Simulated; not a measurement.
# BiN2Th2, PBE: a self-consistent calculation at fixed positions

Program: an electronic-structure code (development build), plane waves with its own PAW datasets. The cell is disordered. It was generated, and needn't be a real material.

## Input

Lengths are in Å, energies in eV and positions fractional. Keys for the starting density, mixing and convergence are left out.

```yaml
crystal:
  lattice:
    - [4.916319, -1.334655, 0.480002]
    - [-0.968288, 4.708669, 0.017961]
    - [0.541419, -1.418273, 5.604013]
  atoms:
    - { symbol: Bi, position: [0.727439, 0.775237, 0.25246] }
    - { symbol: "N", position: [0.998207, 0.115015, 0.826056] }
    - { symbol: "N", position: [0.826286, 0.317105, 0.107843] }
    - { symbol: Th, position: [0.337744, 0.820449, 0.946185] }
    - { symbol: Th, position: [0.771585, 0.410462, 0.599534] }
kpoints:
  mp_grid: { grid: [4, 4, 3], shift: [0.5, 0.0, 0.0] }
magnetization:
  spin_polarized: false
scf:
  occupations: { method: fermi_dirac }
  lower_state_search: "off"
hamiltonian:
  pseudopotentials: { kind: paw }
  xc: pbe
basis:
  ecutwfc: 420
```

## Result

- Free energy: -39628.9768 eV per cell, -7925.7954 eV per atom (its zero depends on the PAW datasets)
- Energy extrapolated to zero smearing: -39628.8890 eV per cell
- Valence electrons: 49
- k-points at the start of the run: 24
- Spin: not polarised

Electrons near each atom are the smooth valence density's integral over a sphere (radii in Å: Bi 1.40, N 1.02, Th 1.40). The spheres may overlap, only waves up to 11 Å⁻¹ are summed, and the values aren't ionic charges.

| Atom | Electrons |
|---|---|
| Bi 1 | 13.05 |
| N 2 | 4.44 |
| N 3 | 4.59 |
| Th 4 | 8.53 |
| Th 5 | 8.53 |

Long-wave Fourier components of the smooth valence density, as the integral over the cell of the density times exp(-iG·r), in electrons:

| h k l | d, Å | Re | Im |
|---|---|---|---|
| 0 0 1 | 5.551 | 6.46 | -3.37 |
| 1 0 0 | 4.521 | 1.94 | 15.7 |
| 0 1 0 | 4.236 | 0.43 | 6.41 |
| 1 -1 0 | 4.029 | -1.10 | 2.05 |
| 1 -1 1 | 3.839 | -1.20 | -2.90 |
| 1 0 1 | 3.796 | 10.0 | -3.23 |
| 0 1 -1 | 3.677 | -3.70 | 2.67 |
| 1 0 -1 | 3.273 | -8.99 | -7.83 |
| 0 1 1 | 3.125 | 12.7 | 2.15 |
| 1 -1 -1 | 2.884 | -4.90 | 9.02 |
| 0 0 2 | 2.776 | -4.88 | -1.36 |
| 1 -1 2 | 2.682 | -15.1 | 1.28 |
| 1 1 0 | 2.602 | -0.01 | -8.92 |
| 1 0 2 | 2.542 | 4.53 | -6.94 |

This state isn't known to be the ground state.
